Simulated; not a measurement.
# I2K2H2, r2SCAN: a self-consistent calculation at fixed positions

Program: an electronic-structure code (development build), plane waves with its own PAW datasets. The cell is a known structure type with other elements put in, then strained and with its atoms displaced. It was generated, and needn't be a real material.

## Input

Lengths are in Å, energies in eV and positions fractional. Keys for the starting density, mixing and convergence are left out.

```yaml
crystal:
  lattice:
    - [4.75138, 0.090131, 0.021986]
    - [0.090131, 4.604525, -0.043242]
    - [0.036139, -0.071079, 7.780923]
  atoms:
    - { symbol: I, position: [0.214066, 0.280711, 0.642374] }
    - { symbol: I, position: [0.724254, 0.725713, 0.327659] }
    - { symbol: K, position: [0.288787, 0.250563, 0.16284] }
    - { symbol: K, position: [0.758225, 0.731005, 0.815836] }
    - { symbol: H, position: [0.738226, 0.26738, 0.025383] }
    - { symbol: H, position: [0.261694, 0.758609, 0.999159] }
kpoints:
  mp_grid: { grid: [4, 4, 3], shift: [0.0, 0.0, 0.5] }
magnetization:
  spin_polarized: false
scf:
  occupations: { method: fermi_dirac }
  lower_state_search: "off"
hamiltonian:
  pseudopotentials: { kind: paw }
  xc: r2scan
basis:
  ecutwfc: 500
```

## Result

- Free energy: -18173.7841 eV per cell, -3028.9640 eV per atom (its zero depends on the PAW datasets)
- Energy extrapolated to zero smearing: -18173.6748 eV per cell
- Valence electrons: 54
- k-points at the start of the run: 26
- Spin: not polarised

Electrons near each atom are the smooth valence density's integral over a sphere (radii in Å: I 1.40, K 1.40, H 0.66). The spheres may overlap, only waves up to 11 Å⁻¹ are summed, and the values aren't ionic charges.

| Atom | Electrons |
|---|---|
| I 1 | 15.05 |
| I 2 | 15.01 |
| K 3 | 7.86 |
| K 4 | 7.83 |
| H 5 | 0.53 |
| H 6 | 0.53 |

Long-wave Fourier components of the smooth valence density, as its integral over the cell times exp(-iG·r), in electrons:

| h k l | d, Å | Re | Im |
|---|---|---|---|
| 0 0 1 | 7.780 | -7.74 | -1.26 |
| 1 0 0 | 4.748 | -0.56 | 0.29 |
| 0 1 0 | 4.601 | -5.47 | 0.02 |
| 1 0 1 | 4.071 | 8.10 | 6.79 |
| 1 0 -1 | 4.036 | -11.2 | -4.38 |
| 0 1 -1 | 3.994 | -7.24 | 2.01 |
| 0 1 1 | 3.928 | 11.2 | 0.32 |
| 0 0 2 | 3.890 | -14.9 | -3.04 |
| 1 1 0 | 3.370 | -30.9 | -2.94 |
| 1 -1 0 | 3.242 | 29.6 | 2.17 |
| 1 1 -1 | 3.100 | 8.95 | 2.06 |
| 1 1 1 | 3.085 | 6.59 | 2.15 |
| 1 0 2 | 3.024 | -25.2 | -6.97 |
| 1 -1 1 | 3.014 | -10.7 | -4.94 |

This state isn't known to be the ground state.
